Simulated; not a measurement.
# IrMn3H, r2SCAN: a self-consistent calculation at fixed positions

Program: an electronic-structure code (development build), plane waves with its own PAW datasets. The cell is a known structure type with other elements put in, at an estimated volume. It was generated, and needn't be a real material.

## Input

Lengths are in Å, energies in eV and positions fractional. Keys for the starting density, mixing and convergence are left out.

```yaml
crystal:
  lattice:
    - [3.83878, 0.0, 0.0]
    - [0.0, 3.83878, 0.0]
    - [0.0, 0.0, 3.83878]
  atoms:
    - { symbol: Ir, position: [0.0, 0.0, 0.0] }
    - { symbol: Mn, position: [0.0, 0.5, 0.5] }
    - { symbol: Mn, position: [0.5, 0.0, 0.5] }
    - { symbol: Mn, position: [0.5, 0.5, 0.0] }
    - { symbol: H, position: [0.5, 0.5, 0.5] }
kpoints:
  mp_grid: { grid: [5, 5, 5], shift: [0.5, 0.5, 0.5] }
magnetization:
  spin_polarized: false
scf:
  occupations: { method: fermi_dirac }
  lower_state_search: "off"
hamiltonian:
  pseudopotentials: { kind: paw }
  xc: r2scan
basis:
  ecutwfc: 500
```

## Result

- Free energy: -23674.3064 eV per cell, -4734.8613 eV per atom (its zero depends on the PAW datasets)
- Energy extrapolated to zero smearing: -23674.1715 eV per cell
- Valence electrons: 63
- k-points at the start of the run: 10
- Spin: not polarised

Electrons near each atom are the smooth valence density's integral over a sphere (radii in Å: Ir 1.40, Mn 1.40, H 0.66). The spheres may overlap, only waves up to 11 Å⁻¹ are summed, and the values aren't ionic charges.

| Atom | Electrons |
|---|---|
| Ir 1 | 15.95 |
| Mn 2 | 14.67 |
| Mn 3 | 14.67 |
| Mn 4 | 14.67 |
| H 5 | 0.70 |

Long-wave Fourier components of the smooth valence density, as its integral over the cell times exp(-iG·r), in electrons:

| h k l | d, Å | Re | Im |
|---|---|---|---|
| 0 0 1 | 3.839 | -0.42 | 0.00 |
| 0 1 0 | 3.839 | -0.42 | 0.00 |
| 1 0 0 | 3.839 | -0.42 | 0.00 |
| 0 1 1 | 2.714 | -0.25 | 0.00 |
| 0 1 -1 | 2.714 | -0.25 | 0.00 |
| 1 0 1 | 2.714 | -0.25 | 0.00 |
| 1 0 -1 | 2.714 | -0.25 | 0.00 |
| 1 1 0 | 2.714 | -0.25 | 0.00 |
| 1 -1 0 | 2.714 | -0.25 | 0.00 |
| 1 1 1 | 2.216 | 30.9 | 0.00 |
| 1 1 -1 | 2.216 | 30.9 | 0.00 |
| 1 -1 1 | 2.216 | 30.9 | 0.00 |
| 1 -1 -1 | 2.216 | 30.9 | 0.00 |
| 0 0 2 | 1.919 | 26.9 | 0.00 |

This state isn't known to be the ground state.
